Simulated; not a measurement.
# Pd2Ga2, PBE: a self-consistent calculation at fixed positions

Program: an electronic-structure code (development build), plane waves with its own PAW datasets. The cell is a known structure type with other elements put in, at an estimated volume. It was generated, and needn't be a real material.

## Input

Lengths are in Å, energies in eV and positions fractional. Keys for the starting density, mixing and convergence are left out.

```yaml
crystal:
  lattice:
    - [1.943583, 3.36638, 0.0]
    - [-1.943583, 3.36638, 0.0]
    - [0.0, 0.0, 4.697474]
  atoms:
    - { symbol: Pd, position: [0.3333, 0.3334, 0.25] }
    - { symbol: Pd, position: [0.6666, 0.6667, 0.75] }
    - { symbol: Ga, position: [0.0, 0.0, 0.0] }
    - { symbol: Ga, position: [0.0, 0.0, 0.5] }
kpoints:
  mp_grid: { grid: [5, 5, 4], shift: [0.0, 0.0, 0.5] }
magnetization:
  spin_polarized: false
scf:
  occupations: { method: cold, width: 0.0106 }
  lower_state_search: "off"
hamiltonian:
  pseudopotentials: { kind: paw }
  xc: pbe
basis:
  ecutwfc: 420
```

## Result

- Free energy: -21512.5618 eV per cell, -5378.1404 eV per atom (its zero depends on the PAW datasets)
- Energy extrapolated to zero smearing: -21512.5616 eV per cell
- Valence electrons: 62
- k-points at the start of the run: 18
- Spin: not polarised

Electrons near each atom are the smooth valence density's integral over a sphere (radii in Å: Pd 1.40, Ga 1.40). The spheres may overlap, only waves up to 11 Å⁻¹ are summed, and the values aren't ionic charges.

| Atom | Electrons |
|---|---|
| Pd 1 | 17.47 |
| Pd 2 | 17.47 |
| Ga 3 | 12.58 |
| Ga 4 | 12.58 |

Long-wave Fourier components of the smooth valence density, as the integral over the cell of the density times exp(-iG·r), in electrons:

| h k l | d, Å | Re | Im |
|---|---|---|---|
| 0 1 0 | 3.366 | 6.58 | 0.00 |
| 1 0 0 | 3.366 | 6.58 | 0.00 |
| 1 1 0 | 3.366 | 6.58 | 0.00 |
| 0 1 1 | 2.736 | -18.6 | 0.01 |
| 0 1 -1 | 2.736 | 18.6 | -0.01 |
| 1 0 1 | 2.736 | -18.6 | -0.01 |
| 1 0 -1 | 2.736 | 18.6 | 0.01 |
| 1 1 1 | 2.736 | 18.6 | 0.00 |
| 1 1 -1 | 2.736 | -18.6 | 0.00 |
| 0 0 2 | 2.349 | -2.90 | 0.00 |
| 1 -1 0 | 1.944 | 27.7 | 0.01 |
| 1 2 0 | 1.944 | 27.7 | 0.00 |
| 2 1 0 | 1.944 | 27.7 | 0.00 |
| 0 1 2 | 1.926 | 20.3 | 0.00 |

This state isn't known to be the ground state.
